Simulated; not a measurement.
# Os2O4, RPBE with spin-orbit coupling: a self-consistent calculation at fixed positions

Program: an electronic-structure code (development build), plane waves with its own PAW datasets. The cell is a known structure type with other elements put in, then strained and with its atoms displaced. It was generated, and needn't be a real material.

## Input

Lengths are in Å, energies in eV and positions fractional. Keys for the starting density, mixing and convergence are left out.

```yaml
crystal:
  lattice:
    - [4.465619, 0.072352, 0.075868]
    - [0.072352, 4.525349, 0.060117]
    - [0.051414, 0.04074, 3.192467]
  atoms:
    - { symbol: Os, position: [0.006215, 0.004489, 0.003742], spin: 2, spin_axis: [0.0161, 0.01276, 0.99979] }
    - { symbol: Os, position: [0.497666, 0.498125, 0.504714], spin: 2, spin_axis: [0.0161, 0.01276, 0.99979] }
    - { symbol: O, position: [0.30687, 0.311129, 0.998264] }
    - { symbol: O, position: [0.202023, 0.802631, 0.501527] }
    - { symbol: O, position: [0.682098, 0.70582, 0.005572] }
    - { symbol: O, position: [0.806215, 0.193391, 0.498783] }
kpoints:
  mp_grid: { grid: [4, 4, 6], shift: [0.5, 0.0, 0.0] }
magnetization:
  noncollinear: true
  spin_orbit: true
scf:
  occupations: { method: gaussian, width: 0.0431 }
hamiltonian:
  pseudopotentials: { kind: paw_fr }
  xc: rpbe
basis:
  ecutwfc: 420
```

## Result

- Free energy: -25125.8914 eV per cell, -4187.6486 eV per atom (its zero depends on the PAW datasets)
- Energy extrapolated to zero smearing: -25125.8904 eV per cell
- Valence electrons: 56
- k-points at the start of the run: 96
- Spin: spinor wavefunctions, with every site's spin moment under 0.01 μB

Electrons near each atom are the smooth valence density's integral over a sphere (radii in Å: Os 1.40, O 0.95). The spheres may overlap, only waves up to 11 Å⁻¹ are summed, and the values aren't ionic charges.

| Atom | Electrons |
|---|---|
| Os 1 | 15.33 |
| Os 2 | 15.57 |
| O 3 | 5.79 |
| O 4 | 5.83 |
| O 5 | 5.75 |
| O 6 | 5.82 |

Long-wave Fourier components of the smooth valence density, as its integral over the cell times exp(-iG·r), in electrons:

| h k l | d, Å | Re | Im |
|---|---|---|---|
| 0 1 0 | 4.522 | 0.13 | -0.24 |
| 1 0 0 | 4.462 | -0.63 | -0.85 |
| 1 1 0 | 3.228 | 21.4 | -0.40 |
| 0 0 1 | 3.190 | 0.03 | -0.04 |
| 1 -1 0 | 3.127 | 20.5 | 0.99 |
| 0 1 1 | 2.639 | 10.4 | -0.41 |
| 1 0 1 | 2.636 | 10.1 | -0.59 |
| 0 1 -1 | 2.576 | 9.82 | 0.36 |
| 1 0 -1 | 2.556 | 9.25 | 0.14 |
| 1 1 1 | 2.318 | -12.5 | -0.33 |
| 0 2 0 | 2.261 | 1.83 | 0.24 |
| 1 -1 1 | 2.239 | 12.2 | 0.26 |
| 2 0 0 | 2.231 | 2.13 | -0.35 |
| 1 -1 -1 | 2.227 | 12.0 | 0.35 |

This state isn't known to be the ground state.
